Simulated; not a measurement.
# Au2, r2SCAN: a self-consistent calculation at fixed positions

Program: an electronic-structure code (development build), plane waves with its own PAW datasets. The cell is a known structure type with other elements put in, then strained and with its atoms displaced. It was generated, and needn't be a real material.

## Input

Lengths are in Å, energies in eV and positions fractional. Keys for the starting density, mixing and convergence are left out.

```yaml
crystal:
  lattice:
    - [1.678994, 2.827832, -0.03929]
    - [-1.622388, 2.795151, 0.033835]
    - [-0.11499, -0.004952, 5.085455]
  atoms:
    - { symbol: Au, position: [0.226831, 0.370388, 0.167498] }
    - { symbol: Au, position: [0.63147, 0.75421, 0.737166] }
kpoints:
  mp_grid: { grid: [6, 6, 4], shift: [0.0, 0.5, 0.0] }
magnetization:
  spin_polarized: false
scf:
  occupations: { method: fermi_dirac }
  lower_state_search: "off"
hamiltonian:
  pseudopotentials: { kind: paw }
  xc: r2scan
basis:
  ecutwfc: 500
```

## Result

- Free energy: -26325.9896 eV per cell, -13162.9948 eV per atom (its zero depends on the PAW datasets)
- Energy extrapolated to zero smearing: -26325.9797 eV per cell
- Valence electrons: 38
- k-points at the start of the run: 72
- Spin: not polarised

Electrons near each atom are the smooth valence density's integral over a sphere (radii in Å: Au 1.40). The spheres may overlap, only waves up to 11 Å⁻¹ are summed, and the values aren't ionic charges.

| Atom | Electrons |
|---|---|
| Au 1 | 17.63 |
| Au 2 | 17.63 |

Long-wave Fourier components of the smooth valence density, as its integral over the cell times exp(-iG·r), in electrons:

| h k l | d, Å | Re | Im |
|---|---|---|---|
| 0 0 1 | 5.082 | 6.60 | 2.04 |
| 1 0 0 | 2.870 | -5.98 | -2.85 |
| 0 1 0 | 2.821 | -7.30 | 3.01 |
| 1 1 0 | 2.811 | -17.4 | -0.93 |
| 1 0 -1 | 2.542 | 17.0 | 2.50 |
| 0 0 2 | 2.541 | -14.8 | -10.1 |
| 0 1 1 | 2.506 | -19.3 | 1.78 |
| 1 1 -1 | 2.461 | -14.3 | 3.60 |
| 1 1 1 | 2.458 | 7.67 | 2.83 |
| 1 0 1 | 2.458 | -14.0 | -12.9 |
| 0 1 -1 | 2.428 | 12.1 | -9.99 |
| 1 0 -2 | 1.941 | 9.01 | -1.40 |
| 0 1 2 | 1.924 | -0.96 | -0.20 |
| 1 1 -2 | 1.886 | 4.94 | -3.00 |

This state isn't known to be the ground state.
